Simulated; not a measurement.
# Sr2Mg2F8, r2SCAN: a self-consistent calculation at fixed positions

Program: an electronic-structure code (development build), plane waves with its own PAW datasets. The cell is disordered. It was generated, and needn't be a real material.

## Input

Lengths are in Å, energies in eV and positions fractional. Keys for the starting density, mixing and convergence are left out.

```yaml
crystal:
  lattice:
    - [6.967473, -0.264811, 0.178945]
    - [-0.197929, 4.294813, 0.573842]
    - [0.614632, -1.137676, 5.893775]
  atoms:
    - { symbol: Sr, position: [0.991276, 0.085733, 0.414431] }
    - { symbol: Sr, position: [0.570452, 0.13735, 0.140234] }
    - { symbol: Mg, position: [0.972336, 0.563516, 0.012761] }
    - { symbol: Mg, position: [0.363645, 0.391528, 0.625377] }
    - { symbol: F, position: [0.774449, 0.342253, 0.763819] }
    - { symbol: F, position: [0.176867, 0.077043, 0.992014] }
    - { symbol: F, position: [0.471194, 0.89647, 0.542454] }
    - { symbol: F, position: [0.658335, 0.837861, 0.703734] }
    - { symbol: F, position: [0.966067, 0.041089, 0.860028] }
    - { symbol: F, position: [0.433585, 0.608682, 0.959926] }
    - { symbol: F, position: [0.674101, 0.553613, 0.47048] }
    - { symbol: F, position: [0.248111, 0.428767, 0.140657] }
kpoints:
  mp_grid: { grid: [3, 4, 3], shift: [0.0, 0.0, 0.0] }
magnetization:
  spin_polarized: false
scf:
  occupations: { method: gaussian, width: 0.1045 }
  lower_state_search: "off"
hamiltonian:
  pseudopotentials: { kind: paw }
  xc: r2scan
basis:
  ecutwfc: 500
```

## Result

- Free energy: -17437.7735 eV per cell, -1453.1478 eV per atom (its zero depends on the PAW datasets)
- Energy extrapolated to zero smearing: -17437.7538 eV per cell
- Valence electrons: 96
- k-points at the start of the run: 19
- Spin: not polarised

Electrons near each atom are the smooth valence density's integral over a sphere (radii in Å: Sr 1.40, Mg 1.40, F 0.96). The spheres may overlap, only waves up to 11 Å⁻¹ are summed, and the values aren't ionic charges.

| Atom | Electrons |
|---|---|
| Sr 1 | 7.96 |
| Sr 2 | 7.95 |
| Mg 3 | 8.68 |
| Mg 4 | 8.62 |
| F 5 | 6.69 |
| F 6 | 6.74 |
| F 7 | 6.68 |
| F 8 | 6.66 |
| F 9 | 6.72 |
| F 10 | 6.73 |
| F 11 | 6.67 |
| F 12 | 6.73 |

Long-wave Fourier components of the smooth valence density, as its integral over the cell times exp(-iG·r), in electrons:

| h k l | d, Å | Re | Im |
|---|---|---|---|
| 1 0 0 | 6.894 | -5.30 | 1.85 |
| 0 0 1 | 5.971 | 8.20 | 11.3 |
| 1 0 1 | 4.835 | 4.80 | -13.0 |
| 0 1 0 | 4.318 | -3.85 | -7.39 |
| 1 0 -1 | 4.249 | 21.9 | -6.43 |
| 1 -1 0 | 3.784 | 12.2 | 9.60 |
| 0 1 -1 | 3.589 | -0.47 | -4.01 |
| 1 1 0 | 3.546 | 0.72 | -5.21 |
| 2 0 0 | 3.447 | 8.41 | 2.07 |
| 0 1 1 | 3.416 | -6.62 | -1.59 |
| 1 -1 1 | 3.380 | -10.7 | 2.65 |
| 2 0 1 | 3.168 | -5.00 | -3.05 |
| 1 1 1 | 3.081 | 6.65 | 11.3 |
| 1 -1 -1 | 3.040 | -1.36 | -6.88 |

This state isn't known to be the ground state.
